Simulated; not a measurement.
# N6Si6C6In5Hg5, a composed functional: a self-consistent calculation at fixed positions

Program: an electronic-structure code (development build), plane waves with its own PAW datasets. The cell is a stack of two films. It was generated, and needn't be a real material.

## Input

Lengths are in Å, energies in eV and positions fractional. Keys for the starting density, mixing and convergence are left out.

```yaml
crystal:
  lattice:
    - [3.38718, -0.047878, 0.05294]
    - [1.735052, -2.814356, 0.088211]
    - [0.619086, -0.833695, 38.25866]
  atoms:
    - { symbol: "N", position: [0.436517, 0.348837, 0.040767] }
    - { symbol: "N", position: [0.735707, 0.706389, 0.097078] }
    - { symbol: "N", position: [0.085323, 0.02677, 0.150831] }
    - { symbol: "N", position: [0.424921, 0.374535, 0.20614] }
    - { symbol: "N", position: [0.739723, 0.695255, 0.262926] }
    - { symbol: "N", position: [0.070398, 0.039303, 0.315313] }
    - { symbol: Si, position: [0.082324, 0.029918, 0.029067] }
    - { symbol: Si, position: [0.4323, 0.361662, 0.084208] }
    - { symbol: Si, position: [0.756075, 0.69001, 0.138762] }
    - { symbol: Si, position: [0.099833, 0.019912, 0.192125] }
    - { symbol: Si, position: [0.437437, 0.356996, 0.247309] }
    - { symbol: Si, position: [0.771701, 0.670225, 0.30135] }
    - { symbol: C, position: [0.752805, 0.672705, 0.014697] }
    - { symbol: C, position: [0.059119, 0.055187, 0.066154] }
    - { symbol: C, position: [0.424037, 0.335218, 0.126328] }
    - { symbol: C, position: [0.760838, 0.695347, 0.178407] }
    - { symbol: C, position: [0.058641, 0.027715, 0.233982] }
    - { symbol: C, position: [0.414654, 0.353574, 0.288328] }
    - { symbol: In, position: [0.966059, 0.564629, 0.438779] }
    - { symbol: In, position: [0.622448, 0.214072, 0.568964] }
    - { symbol: In, position: [0.297749, 0.910329, 0.697005] }
    - { symbol: In, position: [0.955136, 0.588726, 0.828109] }
    - { symbol: In, position: [0.648884, 0.241538, 0.956177] }
    - { symbol: Hg, position: [0.63681, 0.245634, 0.37452] }
    - { symbol: Hg, position: [0.29258, 0.903851, 0.503961] }
    - { symbol: Hg, position: [0.964016, 0.5571, 0.634705] }
    - { symbol: Hg, position: [0.608806, 0.248632, 0.76202] }
    - { symbol: Hg, position: [0.296359, 0.910878, 0.892257] }
kpoints:
  mp_grid: { grid: [6, 6, 1], shift: [0.0, 0.5, 0.5] }
magnetization:
  spin_polarized: false
scf:
  occupations: { method: cold, width: 0.0553 }
  lower_state_search: "off"
hamiltonian:
  pseudopotentials: { kind: paw }
  xc: { exchange: r2scan, correlation: pbesol }
basis:
  ecutwfc: 500
```

## Result

- Free energy: -104944.9050 eV per cell, -3748.0323 eV per atom (its zero depends on the PAW datasets)
- Energy extrapolated to zero smearing: -104944.9044 eV per cell
- Valence electrons: 243
- k-points at the start of the run: 18
- Spin: not polarised

Electrons near each atom are the smooth valence density's integral over a sphere (radii in Å: N 1.02, Si 1.40, C 1.06, In 1.40, Hg 1.40). The spheres may overlap, only waves up to 11 Å⁻¹ are summed, and the values aren't ionic charges.

| Atom | Electrons |
|---|---|
| N 1 | 5.24 |
| N 2 | 5.32 |
| N 3 | 5.33 |
| N 4 | 5.31 |
| N 5 | 5.41 |
| N 6 | 4.91 |
| Si 7 | 6.22 |
| Si 8 | 6.42 |
| Si 9 | 7.18 |
| Si 10 | 6.87 |
| Si 11 | 6.95 |
| Si 12 | 6.26 |
| C 13 | 3.85 |
| C 14 | 4.51 |
| C 15 | 4.40 |
| C 16 | 4.49 |
| C 17 | 4.42 |
| C 18 | 4.37 |
| In 19 | 11.40 |
| In 20 | 11.40 |
| In 21 | 11.42 |
| In 22 | 11.40 |
| In 23 | 11.37 |
| Hg 24 | 18.57 |
| Hg 25 | 18.62 |
| Hg 26 | 18.63 |
| Hg 27 | 18.61 |
| Hg 28 | 18.63 |

Long-wave Fourier components of the smooth valence density, as its integral over the cell times exp(-iG·r), in electrons:

| h k l | d, Å | Re | Im |
|---|---|---|---|
| 0 0 1 | 38.217 | -7.08 | 5.43 |
| 0 0 2 | 19.109 | -3.27 | 1.44 |
| 0 0 3 | 12.739 | -5.31 | -0.67 |
| 0 0 4 | 9.554 | -7.47 | 3.26 |
| 0 0 5 | 7.644 | -5.58 | 0.84 |
| 0 0 6 | 6.370 | -5.17 | -4.21 |
| 0 0 7 | 5.460 | -20.8 | -6.56 |
| 0 0 8 | 4.777 | 25.3 | -16.8 |
| 0 0 9 | 4.246 | -8.55 | 5.67 |
| 0 0 10 | 3.822 | -1.91 | 10.4 |
| 0 0 11 | 3.474 | -0.09 | -3.73 |
| 0 0 12 | 3.185 | -10.5 | 1.66 |
| 0 0 13 | 2.940 | -9.52 | 16.5 |
| 1 1 1 | 2.932 | 8.47 | -7.98 |

This state isn't known to be the ground state.
